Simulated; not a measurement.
# S2O8H4, r2SCAN: a self-consistent calculation at fixed positions

Program: an electronic-structure code (development build), plane waves with its own PAW datasets. The cell is a slab in vacuum. It was generated, and needn't be a real material.

## Input

Lengths are in Å, energies in eV and positions fractional. Keys for the starting density, mixing and convergence are left out.

```yaml
crystal:
  lattice:
    - [9.958739, 0.0, 0.0]
    - [0.2284, 4.785967, 0.0]
    - [0.0, 0.0, 15.213067]
  atoms:
    - { symbol: S, position: [0.586165, 0.388884, 0.152486] }
    - { symbol: S, position: [0.184581, 0.147513, 0.078001] }
    - { symbol: O, position: [0.810034, 0.721916, 0.022659] }
    - { symbol: O, position: [0.533731, 0.624528, 0.132989] }
    - { symbol: O, position: [0.948814, 0.813344, 0.212085] }
    - { symbol: O, position: [0.206386, 0.880699, 0.089463] }
    - { symbol: O, position: [0.747112, 0.328769, 0.134437] }
    - { symbol: O, position: [0.527026, 0.174569, 0.078708] }
    - { symbol: O, position: [0.012003, 0.175553, 0.088212] }
    - { symbol: O, position: [0.227908, 0.36379, 0.144491] }
    - { symbol: H, position: [0.758125, 0.445902, 0.082024] }
    - { symbol: H, position: [0.549579, 0.947815, 0.090075] }
    - { symbol: H, position: [0.976914, 0.062532, 0.133391] }
    - { symbol: H, position: [0.221767, 0.582093, 0.128644] }
kpoints:
  mp_grid: { grid: [2, 4, 1], shift: [0.5, 0.5, 0.0] }
magnetization:
  spin_polarized: false
scf:
  occupations: { method: fermi_dirac }
  lower_state_search: "off"
hamiltonian:
  pseudopotentials: { kind: paw }
  xc: r2scan
basis:
  ecutwfc: 500
```

## Result

- Free energy: -6401.6909 eV per cell, -457.2636 eV per atom (its zero depends on the PAW datasets)
- Energy extrapolated to zero smearing: -6401.3644 eV per cell
- Valence electrons: 64
- k-points at the start of the run: 4
- Spin: not polarised

Electrons near each atom are the smooth valence density's integral over a sphere (radii in Å: S 1.32, O 0.95, H 0.66). The spheres may overlap, only waves up to 11 Å⁻¹ are summed, and the values aren't ionic charges.

| Atom | Electrons |
|---|---|
| S 1 | 8.78 |
| S 2 | 8.70 |
| O 3 | 5.16 |
| O 4 | 6.28 |
| O 5 | 5.15 |
| O 6 | 6.21 |
| O 7 | 5.91 |
| O 8 | 5.83 |
| O 9 | 5.88 |
| O 10 | 5.99 |
| H 11 | 1.01 |
| H 12 | 0.73 |
| H 13 | 1.08 |
| H 14 | 0.79 |

Long-wave Fourier components of the smooth valence density, as its integral over the cell times exp(-iG·r), in electrons:

| h k l | d, Å | Re | Im |
|---|---|---|---|
| 0 0 1 | 15.213 | 45.4 | -39.0 |
| 1 0 0 | 9.947 | 2.33 | 1.93 |
| 1 0 1 | 8.326 | 1.20 | -0.35 |
| 1 0 -1 | 8.326 | 0.05 | 1.55 |
| 0 0 2 | 7.606 | 7.76 | -48.4 |
| 1 0 2 | 6.042 | -2.07 | 1.26 |
| 1 0 -2 | 6.042 | 1.55 | -2.55 |
| 0 0 3 | 5.071 | -17.7 | -30.3 |
| 2 0 0 | 4.974 | -0.27 | -9.22 |
| 0 1 0 | 4.786 | -0.56 | -6.68 |
| 2 0 1 | 4.728 | -8.89 | -9.69 |
| 2 0 -1 | 4.728 | 3.88 | -5.26 |
| 0 1 1 | 4.565 | -3.71 | -3.78 |
| 0 1 -1 | 4.565 | 5.84 | -8.55 |

This state isn't known to be the ground state.
